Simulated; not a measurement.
# Sr2Ti2O6, PBE: a self-consistent calculation at fixed positions

Program: an electronic-structure code (development build), plane waves with its own PAW datasets. The cell is disordered. It was generated, and needn't be a real material.

## Input

Lengths are in Å, energies in eV and positions fractional. Keys for the starting density, mixing and convergence are left out.

```yaml
crystal:
  lattice:
    - [5.035345, 0.298763, -0.38188]
    - [0.511676, 5.445594, -0.387689]
    - [-0.420322, -0.276642, 4.57559]
  atoms:
    - { symbol: Sr, position: [0.561034, 0.430691, 0.315205] }
    - { symbol: Sr, position: [0.368101, 0.927778, 0.010437] }
    - { symbol: Ti, position: [0.741495, 0.909171, 0.576432] }
    - { symbol: Ti, position: [0.923354, 0.459473, 0.888777] }
    - { symbol: O, position: [0.18035, 0.212315, 0.610325] }
    - { symbol: O, position: [0.132425, 0.277464, 0.273038] }
    - { symbol: O, position: [0.933138, 0.075806, 0.278202] }
    - { symbol: O, position: [0.481608, 0.508345, 0.81222] }
    - { symbol: O, position: [0.036299, 0.767417, 0.211715] }
    - { symbol: O, position: [0.256194, 0.766435, 0.506582] }
kpoints:
  mp_grid: { grid: [4, 4, 4], shift: [0.5, 0.5, 0.5] }
magnetization:
  spin_polarized: false
scf:
  occupations: { method: fermi_dirac }
  lower_state_search: "off"
hamiltonian:
  pseudopotentials: { kind: paw }
  xc: pbe
basis:
  ecutwfc: 420
```

## Result

- Free energy: -15479.0759 eV per cell, -1547.9076 eV per atom (its zero depends on the PAW datasets)
- Energy extrapolated to zero smearing: -15478.9429 eV per cell
- Valence electrons: 80
- k-points at the start of the run: 32
- Spin: not polarised

Electrons near each atom are the smooth valence density's integral over a sphere (radii in Å: Sr 1.40, Ti 1.40, O 0.95). The spheres may overlap, only waves up to 11 Å⁻¹ are summed, and the values aren't ionic charges.

| Atom | Electrons |
|---|---|
| Sr 1 | 8.43 |
| Sr 2 | 8.37 |
| Ti 3 | 10.78 |
| Ti 4 | 10.93 |
| O 5 | 5.56 |
| O 6 | 5.67 |
| O 7 | 5.61 |
| O 8 | 5.61 |
| O 9 | 5.60 |
| O 10 | 5.58 |

Long-wave Fourier components of the smooth valence density, as its integral over the cell times exp(-iG·r), in electrons:

| h k l | d, Å | Re | Im |
|---|---|---|---|
| 0 1 0 | 5.380 | -0.62 | 0.99 |
| 1 0 0 | 4.939 | 6.83 | -2.35 |
| 0 0 1 | 4.506 | -4.79 | -3.12 |
| 1 1 0 | 3.914 | 1.46 | -6.07 |
| 0 1 -1 | 3.668 | -6.39 | 4.27 |
| 1 0 -1 | 3.612 | 4.62 | 4.07 |
| 1 -1 0 | 3.413 | 4.96 | 3.40 |
| 1 1 -1 | 3.307 | -7.35 | 0.02 |
| 0 1 1 | 3.274 | -10.8 | -6.36 |
| 1 0 1 | 3.104 | -2.43 | -6.58 |
| 1 -1 -1 | 2.763 | -8.07 | -5.74 |
| 1 1 1 | 2.696 | 0.19 | -16.9 |
| 0 2 0 | 2.690 | 4.83 | 12.9 |
| 1 -1 1 | 2.680 | -14.0 | -11.7 |

This state isn't known to be the ground state.
